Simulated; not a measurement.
# Se5STiRb2K, r2SCAN: a self-consistent calculation at fixed positions

Program: an electronic-structure code (development build), plane waves with its own PAW datasets. The cell is a crystal's, with a point defect. It was generated, and needn't be a real material.

## Input

Lengths are in Å, energies in eV and positions fractional. Keys for the starting density, mixing and convergence are left out.

```yaml
crystal:
  lattice:
    - [0.009724, 5.088352, 5.091763]
    - [5.182592, -0.061191, 5.162678]
    - [5.17481, 5.151484, -0.053409]
  atoms:
    - { symbol: Se, position: [0.777733, 0.227078, 0.22731] }
    - { symbol: Se, position: [0.221306, 0.79291, 0.218399] }
    - { symbol: Se, position: [0.230576, 0.767863, 0.762432] }
    - { symbol: S, position: [0.779386, 0.217984, 0.778109] }
    - { symbol: Se, position: [0.224239, 0.219407, 0.787689] }
    - { symbol: Se, position: [0.776921, 0.776722, 0.220388] }
    - { symbol: Ti, position: [0.993097, 0.991769, 0.011191] }
    - { symbol: Rb, position: [0.245798, 0.243681, 0.263282] }
    - { symbol: Rb, position: [0.749241, 0.74937, 0.753232] }
    - { symbol: K, position: [0.500454, 0.503037, 0.486395] }
kpoints:
  mp_grid: { grid: [3, 3, 3], shift: [0.5, 0.5, 0.5] }
magnetization:
  spin_polarized: false
scf:
  occupations: { method: fermi_dirac }
  lower_state_search: "off"
hamiltonian:
  pseudopotentials: { kind: paw }
  xc: r2scan
basis:
  ecutwfc: 500
```

## Result

- Free energy: -38904.9806 eV per cell, -3890.4981 eV per atom (its zero depends on the PAW datasets)
- Energy extrapolated to zero smearing: -38904.7884 eV per cell
- Valence electrons: 125
- k-points at the start of the run: 14
- Spin: not polarised

Electrons near each atom are the smooth valence density's integral over a sphere (radii in Å: Se 1.40, S 1.32, Ti 1.40, Rb 1.40, K 1.40). The spheres may overlap, only waves up to 11 Å⁻¹ are summed, and the values aren't ionic charges.

| Atom | Electrons |
|---|---|
| Se 1 | 15.00 |
| Se 2 | 15.07 |
| Se 3 | 14.92 |
| S 4 | 5.19 |
| Se 5 | 14.95 |
| Se 6 | 15.08 |
| Ti 7 | 11.77 |
| Rb 8 | 7.48 |
| Rb 9 | 7.48 |
| K 10 | 8.04 |

Long-wave Fourier components of the smooth valence density, as its integral over the cell times exp(-iG·r), in electrons:

| h k l | d, Å | Re | Im |
|---|---|---|---|
| 0 1 0 | 6.011 | 16.7 | 9.82 |
| 0 0 1 | 5.999 | 15.2 | -10.6 |
| 1 1 1 | 5.917 | 11.6 | -9.56 |
| 1 0 0 | 5.902 | 15.3 | -8.89 |
| 0 1 1 | 5.174 | 23.0 | -1.85 |
| 1 1 0 | 5.153 | 23.8 | -1.38 |
| 1 0 1 | 5.149 | 41.9 | -3.34 |
| 0 1 -1 | 3.687 | 12.2 | 4.17 |
| 1 2 1 | 3.657 | -6.90 | -1.61 |
| 1 1 2 | 3.651 | 10.0 | -5.06 |
| 1 -1 0 | 3.649 | 11.3 | -3.43 |
| 1 0 -1 | 3.645 | -6.13 | 1.77 |
| 2 1 1 | 3.599 | 10.5 | -0.98 |
| 1 2 0 | 3.132 | -2.50 | 8.83 |

This state isn't known to be the ground state.
